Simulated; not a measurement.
# Bi4Nd2Au2, PBE: a self-consistent calculation at fixed positions

Program: an electronic-structure code (development build), plane waves with its own PAW datasets. The cell is strained, with displaced atoms. It was generated, and needn't be a real material.

## Input

Lengths are in Å, energies in eV and positions fractional. Keys for the starting density, mixing and convergence are left out.

```yaml
crystal:
  lattice:
    - [4.703247, -0.006347, 0.030724]
    - [-0.006347, 4.719854, 0.005006]
    - [0.065822, 0.010725, 10.176128]
  atoms:
    - { symbol: Bi, position: [0.231265, 0.298712, 0.803825] }
    - { symbol: Bi, position: [0.653649, 0.775594, 0.19167] }
    - { symbol: Nd, position: [0.707055, 0.681898, 0.751123] }
    - { symbol: Nd, position: [0.314721, 0.235279, 0.214276] }
    - { symbol: Bi, position: [0.712368, 0.296704, 0.487802] }
    - { symbol: Bi, position: [0.231939, 0.829933, 0.476775] }
    - { symbol: Au, position: [0.772635, 0.355893, 0.028895] }
    - { symbol: Au, position: [0.21359, 0.717049, 0.980477] }
kpoints:
  mp_grid: { grid: [4, 4, 2], shift: [0.5, 0.5, 0.5] }
magnetization:
  spin_polarized: false
scf:
  occupations: { method: fermi_dirac }
  lower_state_search: "off"
hamiltonian:
  pseudopotentials: { kind: paw }
  xc: pbe
basis:
  ecutwfc: 420
```

## Result

- Free energy: -90545.8154 eV per cell, -11318.2269 eV per atom (its zero depends on the PAW datasets)
- Energy extrapolated to zero smearing: -90545.2099 eV per cell
- Valence electrons: 126
- k-points at the start of the run: 16
- Spin: not polarised

Electrons near each atom are the smooth valence density's integral over a sphere (radii in Å: Bi 1.40, Nd 1.40, Au 1.40). The spheres may overlap, only waves up to 11 Å⁻¹ are summed, and the values aren't ionic charges.

| Atom | Electrons |
|---|---|
| Bi 1 | 12.97 |
| Bi 2 | 13.04 |
| Nd 3 | 11.54 |
| Nd 4 | 11.67 |
| Bi 5 | 12.84 |
| Bi 6 | 12.82 |
| Au 7 | 17.93 |
| Au 8 | 17.88 |

Long-wave Fourier components of the smooth valence density, as its integral over the cell times exp(-iG·r), in electrons:

| h k l | d, Å | Re | Im |
|---|---|---|---|
| 0 0 1 | 10.175 | 20.6 | -3.72 |
| 0 0 2 | 5.088 | 15.6 | -1.49 |
| 0 1 0 | 4.720 | -15.4 | 1.50 |
| 1 0 0 | 4.703 | -7.37 | -1.50 |
| 1 0 1 | 4.290 | 8.77 | 6.11 |
| 0 1 1 | 4.285 | -15.5 | -6.38 |
| 0 1 -1 | 4.278 | -13.0 | 10.9 |
| 1 0 -1 | 4.248 | -0.64 | -9.98 |
| 1 0 2 | 3.476 | 27.9 | 5.78 |
| 0 1 2 | 3.464 | -4.72 | 1.98 |
| 0 1 -2 | 3.457 | -5.18 | 1.82 |
| 1 0 -2 | 3.431 | -5.07 | -5.16 |
| 0 0 3 | 3.392 | -14.0 | -10.1 |
| 1 -1 0 | 3.336 | -10.6 | -11.3 |

This state isn't known to be the ground state.
